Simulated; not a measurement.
# F5KAgCs2, PBE: a self-consistent calculation at fixed positions

Program: an electronic-structure code (development build), plane waves with its own PAW datasets. The cell is a crystal's, with a point defect. It was generated, and needn't be a real material.

## Input

Lengths are in Å, energies in eV and positions fractional. Keys for the starting density, mixing and convergence are left out.

```yaml
crystal:
  lattice:
    - [0.047526, 4.537299, 4.49052]
    - [4.579615, -0.021745, 4.559791]
    - [4.581025, 4.60798, -0.023155]
  atoms:
    - { symbol: F, position: [0.764028, 0.220534, 0.220314] }
    - { symbol: F, position: [0.192235, 0.798126, 0.228941] }
    - { symbol: F, position: [0.245676, 0.792559, 0.727543] }
    - { symbol: F, position: [0.790615, 0.196917, 0.741242] }
    - { symbol: F, position: [0.812088, 0.717864, 0.256815] }
    - { symbol: K, position: [0.518403, 0.465701, 0.514301] }
    - { symbol: Ag, position: [0.963315, 0.030046, 0.998918] }
    - { symbol: Cs, position: [0.223722, 0.273083, 0.236825] }
    - { symbol: Cs, position: [0.778563, 0.746658, 0.743944] }
kpoints:
  mp_grid: { grid: [4, 4, 4], shift: [0.0, 0.0, 0.0] }
magnetization:
  spin_polarized: false
scf:
  occupations: { method: fermi_dirac }
  lower_state_search: "off"
hamiltonian:
  pseudopotentials: { kind: paw }
  xc: pbe
basis:
  ecutwfc: 420
```

## Result

- Free energy: -24516.1855 eV per cell, -2724.0206 eV per atom (its zero depends on the PAW datasets)
- Energy extrapolated to zero smearing: -24516.1180 eV per cell
- Valence electrons: 81
- k-points at the start of the run: 36
- Spin: not polarised

Electrons near each atom are the smooth valence density's integral over a sphere (radii in Å: F 0.96, K 1.40, Ag 1.40, Cs 1.40). The spheres may overlap, only waves up to 11 Å⁻¹ are summed, and the values aren't ionic charges.

| Atom | Electrons |
|---|---|
| F 1 | 6.74 |
| F 2 | 6.66 |
| F 3 | 6.64 |
| F 4 | 6.71 |
| F 5 | 6.71 |
| K 6 | 7.95 |
| Ag 7 | 18.33 |
| Cs 8 | 6.70 |
| Cs 9 | 6.69 |

Long-wave Fourier components of the smooth valence density, as its integral over the cell times exp(-iG·r), in electrons:

| h k l | d, Å | Re | Im |
|---|---|---|---|
| 0 0 1 | 5.300 | 9.92 | -5.85 |
| 0 1 0 | 5.298 | 13.8 | 2.14 |
| 1 1 1 | 5.265 | 12.2 | 7.65 |
| 1 0 0 | 5.192 | 18.0 | 10.8 |
| 1 0 1 | 4.583 | 17.7 | -1.07 |
| 0 1 1 | 4.556 | 17.5 | -1.11 |
| 1 1 0 | 4.536 | 30.6 | 3.12 |
| 0 1 -1 | 3.257 | 19.7 | -4.73 |
| 1 1 2 | 3.249 | 9.13 | -6.66 |
| 1 2 1 | 3.231 | 19.7 | 0.43 |
| 1 -1 0 | 3.214 | 8.20 | 0.24 |
| 1 0 -1 | 3.198 | 19.2 | 5.93 |
| 2 1 1 | 3.191 | 20.5 | 4.58 |
| 1 0 2 | 2.781 | -0.49 | -1.53 |

This state isn't known to be the ground state.
